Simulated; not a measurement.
# Fe3Pd, r2SCANh: a self-consistent calculation at fixed positions

Program: an electronic-structure code (development build), plane waves with its own PAW datasets. The cell is strained, with displaced atoms. It was generated, and needn't be a real material.

## Input

Lengths are in Å, energies in eV and positions fractional. Keys for the starting density, mixing and convergence are left out.

```yaml
crystal:
  lattice:
    - [3.851206, -0.011375, -0.038347]
    - [-0.011375, 3.938313, -0.026136]
    - [-0.038347, -0.026136, 3.745748]
  atoms:
    - { symbol: Fe, position: [0.966275, 0.493466, 0.57204] }
    - { symbol: Fe, position: [0.488075, 0.097094, 0.510245] }
    - { symbol: Fe, position: [0.467941, 0.563626, 0.0152] }
    - { symbol: Pd, position: [0.053994, 0.9682, 0.930201] }
kpoints:
  mp_grid: { grid: [3, 3, 3], shift: [0, 0, 0] }
magnetization:
  spin_polarized: false
scf:
  occupations: { method: fermi_dirac }
hamiltonian:
  pseudopotentials: { kind: paw }
  xc: r2scanh
basis:
  ecutwfc: 500
```

## Result

The hybrid ran on the mesh above. Its free energy and density were then corrected to a 5×5×5 mesh, by adding the change that an r2SCAN run showed between the two meshes.

- Free energy: -20431.8001 eV per cell, -5107.9500 eV per atom (its zero depends on the PAW datasets)
- Valence electrons: 66
- k-points at the start of the run: 14
- Spin: not polarised

Electrons near each atom are the smooth valence density's integral over a sphere (radii in Å: Fe 1.40, Pd 1.40). The spheres may overlap, only waves up to 11 Å⁻¹ are summed, and the values aren't ionic charges.

| Atom | Electrons |
|---|---|
| Fe 1 | 15.76 |
| Fe 2 | 15.65 |
| Fe 3 | 15.68 |
| Pd 4 | 17.59 |

Long-wave Fourier components of the smooth valence density, as the integral over the cell of the density times exp(-iG·r), in electrons:

| h k l | d, Å | Re | Im |
|---|---|---|---|
| 0 1 0 | 3.938 | -0.79 | -0.20 |
| 1 0 0 | 3.851 | -0.02 | -5.40 |
| 0 0 1 | 3.745 | 0.70 | 10.9 |
| 1 -1 0 | 2.761 | -0.83 | -8.16 |
| 1 1 0 | 2.745 | 1.50 | -0.80 |
| 0 1 -1 | 2.732 | 0.40 | 11.5 |
| 1 0 -1 | 2.712 | -0.49 | -15.8 |
| 0 1 1 | 2.695 | 0.56 | 13.8 |
| 1 0 1 | 2.658 | 0.20 | 2.55 |
| 1 1 -1 | 2.240 | 31.7 | -3.85 |
| 1 -1 -1 | 2.228 | 26.0 | 10.5 |
| 1 -1 1 | 2.217 | 32.8 | 6.37 |
| 1 1 1 | 2.189 | 33.1 | -7.09 |
| 0 2 0 | 1.969 | 23.4 | -10.2 |

This state isn't known to be the ground state. Spin polarisation was switched off, and a magnetic state may lie much lower.
